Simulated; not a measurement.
# Ag4O4Bi2, r2SCAN: a self-consistent calculation at fixed positions

Program: an electronic-structure code (development build), plane waves with its own PAW datasets. The cell is a known structure type with other elements put in, then strained and with its atoms displaced. It was generated, and needn't be a real material.

## Input

Lengths are in Å, energies in eV and positions fractional. Keys for the starting density, mixing and convergence are left out.

```yaml
crystal:
  lattice:
    - [2.818639, 4.540322, 3.352863]
    - [6.019816, 0.067073, -0.056727]
    - [-2.722529, 4.393243, -3.240089]
  atoms:
    - { symbol: Ag, position: [0.001248, 0.504789, 0.500518] }
    - { symbol: Ag, position: [0.978744, 0.986873, 0.520277] }
    - { symbol: O, position: [0.639509, 0.848979, 0.749404] }
    - { symbol: O, position: [0.211115, 0.653009, 0.130972] }
    - { symbol: O, position: [0.349221, 0.136894, 0.260587] }
    - { symbol: O, position: [0.767593, 0.364708, 0.871409] }
    - { symbol: Bi, position: [0.374182, 0.787356, 0.909954] }
    - { symbol: Bi, position: [0.640131, 0.250829, 0.140466] }
    - { symbol: Ag, position: [0.464151, 0.025303, 0.518391] }
    - { symbol: Ag, position: [0.962376, 0.503855, 0.992356] }
kpoints:
  mp_grid: { grid: [4, 4, 4], shift: [0.5, 0.0, 0.0] }
magnetization:
  spin_polarized: false
scf:
  occupations: { method: fermi_dirac }
  lower_state_search: "off"
hamiltonian:
  pseudopotentials: { kind: paw }
  xc: r2scan
basis:
  ecutwfc: 500
```

## Result

- Free energy: -57504.2191 eV per cell, -5750.4219 eV per atom (its zero depends on the PAW datasets)
- Energy extrapolated to zero smearing: -57504.1566 eV per cell
- Valence electrons: 130
- k-points at the start of the run: 32
- Spin: not polarised

Electrons near each atom are the smooth valence density's integral over a sphere (radii in Å: Ag 1.40, O 0.95, Bi 1.40). The spheres may overlap, only waves up to 11 Å⁻¹ are summed, and the values aren't ionic charges.

| Atom | Electrons |
|---|---|
| Ag 1 | 18.09 |
| Ag 2 | 18.07 |
| O 3 | 5.64 |
| O 4 | 5.58 |
| O 5 | 5.70 |
| O 6 | 5.77 |
| Bi 7 | 12.73 |
| Bi 8 | 12.60 |
| Ag 9 | 18.14 |
| Ag 10 | 18.51 |

Long-wave Fourier components of the smooth valence density, as its integral over the cell times exp(-iG·r), in electrons:

| h k l | d, Å | Re | Im |
|---|---|---|---|
| 1 0 0 | 5.397 | 12.2 | 2.82 |
| 0 0 1 | 5.266 | -8.15 | 1.99 |
| 1 1 0 | 5.035 | -20.9 | -3.57 |
| 0 1 -1 | 4.926 | -17.4 | -0.18 |
| 0 1 0 | 4.645 | 2.26 | 0.10 |
| 1 0 1 | 4.465 | -15.4 | 5.75 |
| 1 1 -1 | 4.282 | 0.29 | -5.25 |
| 1 0 -1 | 3.322 | -2.01 | 2.75 |
| 1 1 1 | 3.220 | 25.9 | -11.0 |
| 1 -1 1 | 3.218 | -27.9 | 2.26 |
| 2 1 0 | 3.143 | -2.85 | 7.78 |
| 0 1 -2 | 3.040 | 2.37 | 9.71 |
| 1 2 -1 | 2.999 | 3.31 | -5.11 |
| 1 -1 0 | 2.864 | -40.6 | -9.15 |

This state isn't known to be the ground state.
